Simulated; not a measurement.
# Pb2Ca6Pt4, PBE: a self-consistent calculation at fixed positions

Program: an electronic-structure code (development build), plane waves with its own PAW datasets. The cell is disordered. It was generated, and needn't be a real material.

## Input

Lengths are in Å, energies in eV and positions fractional. Keys for the starting density, mixing and convergence are left out.

```yaml
crystal:
  lattice:
    - [7.149661, -0.241466, 0.402178]
    - [-0.037708, 6.584306, 0.244155]
    - [0.019334, -0.669733, 7.162036]
  atoms:
    - { symbol: Pb, position: [0.738987, 0.543488, 0.994663] }
    - { symbol: Pb, position: [0.836337, 0.725481, 0.448113] }
    - { symbol: Ca, position: [0.501363, 0.440849, 0.548699] }
    - { symbol: Ca, position: [0.376625, 0.69685, 0.200794] }
    - { symbol: Ca, position: [0.618087, 0.08875, 0.036036] }
    - { symbol: Ca, position: [0.230309, 0.190596, 0.845436] }
    - { symbol: Ca, position: [0.852558, 0.16252, 0.617432] }
    - { symbol: Ca, position: [0.027522, 0.364403, 0.236397] }
    - { symbol: Pt, position: [0.019041, 0.910725, 0.134718] }
    - { symbol: Pt, position: [0.122161, 0.604752, 0.673674] }
    - { symbol: Pt, position: [0.501596, 0.891502, 0.656624] }
    - { symbol: Pt, position: [0.262345, 0.075767, 0.428189] }
kpoints:
  mp_grid: { grid: [3, 3, 3], shift: [0.5, 0.0, 0.0] }
magnetization:
  spin_polarized: false
scf:
  occupations: { method: fermi_dirac }
  lower_state_search: "off"
hamiltonian:
  pseudopotentials: { kind: paw }
  xc: pbe
basis:
  ecutwfc: 420
```

## Result

- Free energy: -84808.6067 eV per cell, -7067.3839 eV per atom (its zero depends on the PAW datasets)
- Energy extrapolated to zero smearing: -84808.4972 eV per cell
- Valence electrons: 160
- k-points at the start of the run: 14
- Spin: not polarised

Electrons near each atom are the smooth valence density's integral over a sphere (radii in Å: Pb 1.40, Ca 1.40, Pt 1.40). The spheres may overlap, only waves up to 11 Å⁻¹ are summed, and the values aren't ionic charges.

| Atom | Electrons |
|---|---|
| Pb 1 | 12.05 |
| Pb 2 | 12.10 |
| Ca 3 | 8.49 |
| Ca 4 | 8.43 |
| Ca 5 | 8.41 |
| Ca 6 | 8.46 |
| Ca 7 | 8.45 |
| Ca 8 | 8.51 |
| Pt 9 | 16.79 |
| Pt 10 | 16.70 |
| Pt 11 | 16.80 |
| Pt 12 | 16.81 |

Long-wave Fourier components of the smooth valence density, as its integral over the cell times exp(-iG·r), in electrons:

| h k l | d, Å | Re | Im |
|---|---|---|---|
| 0 0 1 | 7.169 | -17.9 | 2.10 |
| 1 0 0 | 7.147 | 9.53 | -10.1 |
| 0 1 0 | 6.575 | 12.8 | 15.3 |
| 1 0 1 | 5.220 | 6.90 | -1.43 |
| 0 1 -1 | 4.981 | -4.43 | 3.19 |
| 1 -1 0 | 4.923 | 0.03 | -11.9 |
| 1 0 -1 | 4.917 | 5.28 | 28.2 |
| 1 1 0 | 4.759 | -13.4 | -9.72 |
| 0 1 1 | 4.720 | -1.23 | -10.8 |
| 1 -1 1 | 4.222 | -10.3 | -23.0 |
| 1 1 1 | 3.966 | 5.49 | -11.3 |
| 1 1 -1 | 3.964 | 20.4 | 13.5 |
| 1 -1 -1 | 3.912 | 14.2 | 16.5 |
| 0 0 2 | 3.585 | 7.83 | -30.1 |

This state isn't known to be the ground state.
